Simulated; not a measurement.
# TlCs2Hf6Bi, PBE with spin-orbit coupling: a self-consistent calculation at fixed positions

Program: an electronic-structure code (development build), plane waves with its own PAW datasets. The cell is a known structure type with other elements put in, at an estimated volume. It was generated, and needn't be a real material.

## Input

Lengths are in Å, energies in eV and positions fractional. Keys for the starting density, mixing and convergence are left out.

```yaml
crystal:
  lattice:
    - [0.0, 5.332932, 5.332932]
    - [5.332932, 0.0, 5.332932]
    - [5.332932, 5.332932, 0.0]
  atoms:
    - { symbol: Tl, position: [0.5, 0.5, 0.5] }
    - { symbol: Cs, position: [0.25, 0.25, 0.25] }
    - { symbol: Cs, position: [0.75, 0.75, 0.75] }
    - { symbol: Hf, position: [0.77, 0.23, 0.23] }
    - { symbol: Hf, position: [0.23, 0.77, 0.23] }
    - { symbol: Hf, position: [0.23, 0.77, 0.77] }
    - { symbol: Hf, position: [0.77, 0.23, 0.77] }
    - { symbol: Hf, position: [0.23, 0.23, 0.77] }
    - { symbol: Hf, position: [0.77, 0.77, 0.23] }
    - { symbol: Bi, position: [0.0, 0.0, 0.0] }
kpoints:
  mp_grid: { grid: [3, 3, 3], shift: [0.0, 0.0, 0.0] }
magnetization:
  noncollinear: true
  spin_orbit: true
scf:
  occupations: { method: fermi_dirac }
hamiltonian:
  pseudopotentials: { kind: paw_fr }
  xc: pbe
basis:
  ecutwfc: 420
```

## Result

- Free energy: -129689.7205 eV per cell, -12968.9720 eV per atom (its zero depends on the PAW datasets)
- Energy extrapolated to zero smearing: -129689.5187 eV per cell
- Valence electrons: 202
- k-points at the start of the run: 4
- Spin: spinor wavefunctions, with every site's spin moment under 0.01 μB

Electrons near each atom are the smooth valence density's integral over a sphere (radii in Å: Tl 1.40, Cs 1.40, Hf 1.40, Bi 1.40). The spheres may overlap, only waves up to 11 Å⁻¹ are summed, and the values aren't ionic charges.

| Atom | Electrons |
|---|---|
| Tl 1 | 11.73 |
| Cs 2 | 6.71 |
| Cs 3 | 6.71 |
| Hf 4 | 23.97 |
| Hf 5 | 23.97 |
| Hf 6 | 23.97 |
| Hf 7 | 23.97 |
| Hf 8 | 23.97 |
| Hf 9 | 23.97 |
| Bi 10 | 14.21 |

Long-wave Fourier components of the smooth valence density, as its integral over the cell times exp(-iG·r), in electrons:

| h k l | d, Å | Re | Im |
|---|---|---|---|
| 0 0 1 | 6.158 | 19.2 | 0.00 |
| 0 1 0 | 6.158 | 19.2 | 0.00 |
| 1 0 0 | 6.158 | 19.2 | 0.00 |
| 1 1 1 | 6.158 | 19.2 | 0.00 |
| 0 1 1 | 5.333 | 56.4 | 0.00 |
| 1 0 1 | 5.333 | 56.4 | 0.00 |
| 1 1 0 | 5.333 | 56.4 | 0.00 |
| 0 1 -1 | 3.771 | -9.77 | 0.00 |
| 1 0 -1 | 3.771 | -9.77 | 0.00 |
| 1 1 2 | 3.771 | -9.77 | 0.00 |
| 1 2 1 | 3.771 | -9.77 | 0.00 |
| 1 -1 0 | 3.771 | -9.77 | 0.00 |
| 2 1 1 | 3.771 | -9.77 | 0.00 |
| 0 1 2 | 3.216 | -3.35 | 0.00 |

This state isn't known to be the ground state.
